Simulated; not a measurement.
# SnCoS4Cu2, r2SCAN: a self-consistent calculation at fixed positions

Program: an electronic-structure code (development build), plane waves with its own PAW datasets. The cell matches entry 1533607 of the Crystallography Open Database, at 1.046 times its volume per atom.

## Input

Lengths are in Å, energies in eV and positions fractional. Keys for the starting density, mixing and convergence are left out.

```yaml
crystal:
  lattice:
    - [-2.73812542, 2.73812542, 5.47513441]
    - [2.73812542, -2.73812542, 5.47513441]
    - [2.73812542, 2.73812542, -5.47513441]
  atoms:
    - { symbol: Sn, position: [0.5, 0.5, 0.0] }
    - { symbol: Co, position: [0.0, 0.0, 0.0] }
    - { symbol: S, position: [0.3753, 0.3753, 0.4842] }
    - { symbol: S, position: [0.6247, 0.1089, 0.0] }
    - { symbol: S, position: [0.8911, 0.8911, 0.5158] }
    - { symbol: S, position: [0.1089, 0.6247, 0.0] }
    - { symbol: Cu, position: [0.75, 0.25, 0.5] }
    - { symbol: Cu, position: [0.25, 0.75, 0.5] }
kpoints:
  mp_grid: { grid: [4, 4, 5], shift: [0.0, 0.0, 0.0] }
magnetization:
  spin_polarized: true
scf:
  occupations: { method: tetrahedron }
hamiltonian:
  pseudopotentials: { kind: paw }
  xc: r2scan
basis:
  ecutwfc: 500
```

## Result

- Free energy: -28059.5009 eV per cell, -3507.4376 eV per atom (its zero depends on the PAW datasets)
- Valence electrons: 93
- k-points at the start of the run: 27
- Spin: collinear
- Total spin moment of the cell: about 3.0 μB

Electrons near each atom are the smooth valence density's integral over a sphere (radii in Å: Sn 1.40, Co 1.39, S 1.32, Cu 1.40). The spheres may overlap, only waves up to 11 Å⁻¹ are summed, and the values aren't ionic charges. The spin moments are the program's own, from other spheres that don't overlap.

| Atom | Electrons | Spin moment, μB |
|---|---|---|
| Sn 1 | 12.26 | 0.00 |
| Co 2 | 16.30 | 2.37 |
| S 3 | 5.43 | 0.06 |
| S 4 | 5.43 | 0.06 |
| S 5 | 5.43 | 0.06 |
| S 6 | 5.43 | 0.06 |
| Cu 7 | 18.73 | 0.07 |
| Cu 8 | 18.73 | 0.07 |

Long-wave Fourier components of the smooth valence density, as its integral over the cell times exp(-iG·r), in electrons:

| h k l | d, Å | Re | Im |
|---|---|---|---|
| 1 1 -1 | 5.475 | -10.0 | 0.00 |
| 0 1 0 | 4.898 | 4.55 | 0.00 |
| 0 1 -1 | 4.898 | 4.55 | 0.00 |
| 1 0 0 | 4.898 | 4.55 | 0.00 |
| 1 0 -1 | 4.898 | 4.55 | 0.00 |
| 0 0 1 | 3.872 | -8.58 | 0.00 |
| 1 -1 0 | 3.872 | -8.58 | 0.00 |
| 0 2 -1 | 3.162 | 51.0 | -11.4 |
| 1 1 0 | 3.162 | 51.0 | 11.4 |
| 1 1 -2 | 3.162 | 51.0 | 11.4 |
| 2 0 -1 | 3.162 | 51.0 | -11.4 |
| 1 2 -2 | 3.037 | 4.03 | 0.00 |
| 1 2 -1 | 3.037 | 4.03 | 0.00 |
| 2 1 -2 | 3.037 | 4.03 | 0.00 |

This state isn't known to be the ground state.
